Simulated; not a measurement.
# S2K2Ti2, a composed functional: a self-consistent calculation at fixed positions

Program: an electronic-structure code (development build), plane waves with its own PAW datasets. The cell is a known structure type with other elements put in, at an estimated volume. It was generated, and needn't be a real material.

## Input

Lengths are in Å, energies in eV and positions fractional. Keys for the starting density, mixing and convergence are left out.

```yaml
crystal:
  lattice:
    - [4.11186388, 0.0, 0.0]
    - [-2.05593144, 3.56098257, 0.0]
    - [0.0, 0.0, 9.38449354]
  atoms:
    - { symbol: S, position: [0.3333, 0.6667, 0.25] }
    - { symbol: S, position: [0.6666, 0.3333, 0.75] }
    - { symbol: K, position: [0.0, 0.0, 0.0] }
    - { symbol: K, position: [0.0, 0.0, 0.5] }
    - { symbol: Ti, position: [0.3333, 0.6667, 0.75] }
    - { symbol: Ti, position: [0.6666, 0.3333, 0.25] }
kpoints:
  mp_grid: { grid: [5, 5, 2], shift: [0.0, 0.0, 0.5] }
magnetization:
  spin_polarized: false
scf:
  occupations: { method: fermi_dirac }
  lower_state_search: "off"
hamiltonian:
  pseudopotentials: { kind: paw }
  xc: { exchange: { b88: 0.33, pbe: 0.67 }, correlation: vwn5 }
basis:
  ecutwfc: 420
```

## Result

- Free energy: -10011.5028 eV per cell, -1668.5838 eV per atom (its zero depends on the PAW datasets)
- Energy extrapolated to zero smearing: -10011.3017 eV per cell
- Valence electrons: 54
- k-points at the start of the run: 9
- Spin: not polarised

Electrons near each atom are the smooth valence density's integral over a sphere (radii in Å: S 1.32, K 1.40, Ti 1.40). The spheres may overlap, only waves up to 11 Å⁻¹ are summed, and the values aren't ionic charges.

| Atom | Electrons |
|---|---|
| S 1 | 5.60 |
| S 2 | 5.60 |
| K 3 | 7.94 |
| K 4 | 7.94 |
| Ti 5 | 11.07 |
| Ti 6 | 11.07 |

Long-wave Fourier components of the smooth valence density, as its integral over the cell times exp(-iG·r), in electrons:

| h k l | d, Å | Re | Im |
|---|---|---|---|
| 0 0 2 | 4.692 | -14.2 | 0.00 |
| 0 1 0 | 3.561 | -0.27 | 0.00 |
| 1 0 0 | 3.561 | -0.27 | 0.00 |
| 1 -1 0 | 3.561 | -0.27 | 0.00 |
| 0 1 1 | 3.329 | -8.30 | 0.00 |
| 0 1 -1 | 3.329 | 8.30 | 0.00 |
| 1 0 1 | 3.329 | 8.30 | 0.00 |
| 1 0 -1 | 3.329 | -8.30 | 0.00 |
| 1 -1 1 | 3.329 | -8.30 | 0.00 |
| 1 -1 -1 | 3.329 | 8.30 | 0.00 |
| 0 1 2 | 2.837 | 19.1 | 0.00 |
| 0 1 -2 | 2.837 | 19.1 | 0.00 |
| 1 0 2 | 2.837 | 19.1 | 0.00 |
| 1 0 -2 | 2.837 | 19.1 | 0.00 |

This state isn't known to be the ground state.
